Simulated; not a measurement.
# Se2Rh2, r2SCAN +U with spin-orbit coupling: a self-consistent calculation at fixed positions

Program: an electronic-structure code (development build), plane waves with its own PAW datasets. The cell is strained, with displaced atoms. It was generated, and needn't be a real material.

## Input

Lengths are in Å, energies in eV and positions fractional. Keys for the starting density, mixing and convergence are left out.

```yaml
crystal:
  lattice:
    - [1.88419, 3.20425, -0.004758]
    - [-1.863705, 3.192423, -0.002654]
    - [-0.003188, -0.006484, 5.483384]
  atoms:
    - { symbol: Se, position: [0.352702, 0.314114, 0.224665] }
    - { symbol: Se, position: [0.637085, 0.617839, 0.761844] }
    - { symbol: Rh, position: [0.013862, 0.018913, 0.008203], spin: 1, spin_axis: [-0.00058, -0.00118, 1.0] }
    - { symbol: Rh, position: [0.020305, 0.042401, 0.479723], spin: 1, spin_axis: [-0.00058, -0.00118, 1.0] }
kpoints:
  mp_grid: { grid: [6, 6, 4], shift: [0.5, 0.0, 0.5] }
magnetization:
  noncollinear: true
  spin_orbit: true
scf:
  occupations: { method: fermi_dirac }
hamiltonian:
  pseudopotentials: { kind: paw_fr }
  xc: r2scan
  hubbard:
    projectors: all-electron-ortho-atomic
    sites: [{ species: Rh, l: d, u: 2.43, j: 0.93 }]
basis:
  ecutwfc: 500
```

## Result

- Free energy: -23765.1300 eV per cell, -5941.2825 eV per atom (its zero depends on the PAW datasets)
- Energy extrapolated to zero smearing: -23765.0899 eV per cell
- Valence electrons: 66
- k-points at the start of the run: 144
- Spin: spinor wavefunctions, with every site's spin moment under 0.01 μB

Electrons near each atom are the smooth valence density's integral over a sphere (radii in Å: Se 1.40, Rh 1.40). The spheres may overlap, only waves up to 11 Å⁻¹ are summed, and the values aren't ionic charges.

| Atom | Electrons |
|---|---|
| Se 1 | 15.45 |
| Se 2 | 15.35 |
| Rh 3 | 16.69 |
| Rh 4 | 16.46 |

Eigenvalues of the Hubbard occupation matrices (spin and orbital together):

- Rh 3 4d: 0.68 0.68 0.70 0.70 0.88 0.88 0.95 0.95 0.96 0.96
- Rh 4 4d: 0.69 0.70 0.71 0.71 0.89 0.89 0.95 0.95 0.96 0.96

Long-wave Fourier components of the smooth valence density, as its integral over the cell times exp(-iG·r), in electrons:

| h k l | d, Å | Re | Im |
|---|---|---|---|
| 0 0 1 | 5.483 | 3.33 | -2.46 |
| 1 0 0 | 3.243 | 8.48 | -2.90 |
| 0 1 0 | 3.225 | 9.43 | -7.14 |
| 1 1 0 | 3.198 | 15.5 | -8.20 |
| 1 0 -1 | 2.794 | 14.8 | 2.08 |
| 1 0 1 | 2.788 | -17.5 | -2.72 |
| 0 1 -1 | 2.780 | 15.8 | 5.84 |
| 0 1 1 | 2.779 | -17.5 | -4.92 |
| 1 1 -1 | 2.765 | -18.6 | -0.60 |
| 1 1 1 | 2.760 | 18.2 | 5.43 |
| 0 0 2 | 2.742 | -0.24 | -0.18 |
| 1 0 -2 | 2.096 | 26.7 | -3.28 |
| 1 0 2 | 2.091 | 21.1 | 0.34 |
| 0 1 -2 | 2.089 | 25.5 | -2.19 |

This state isn't known to be the ground state.
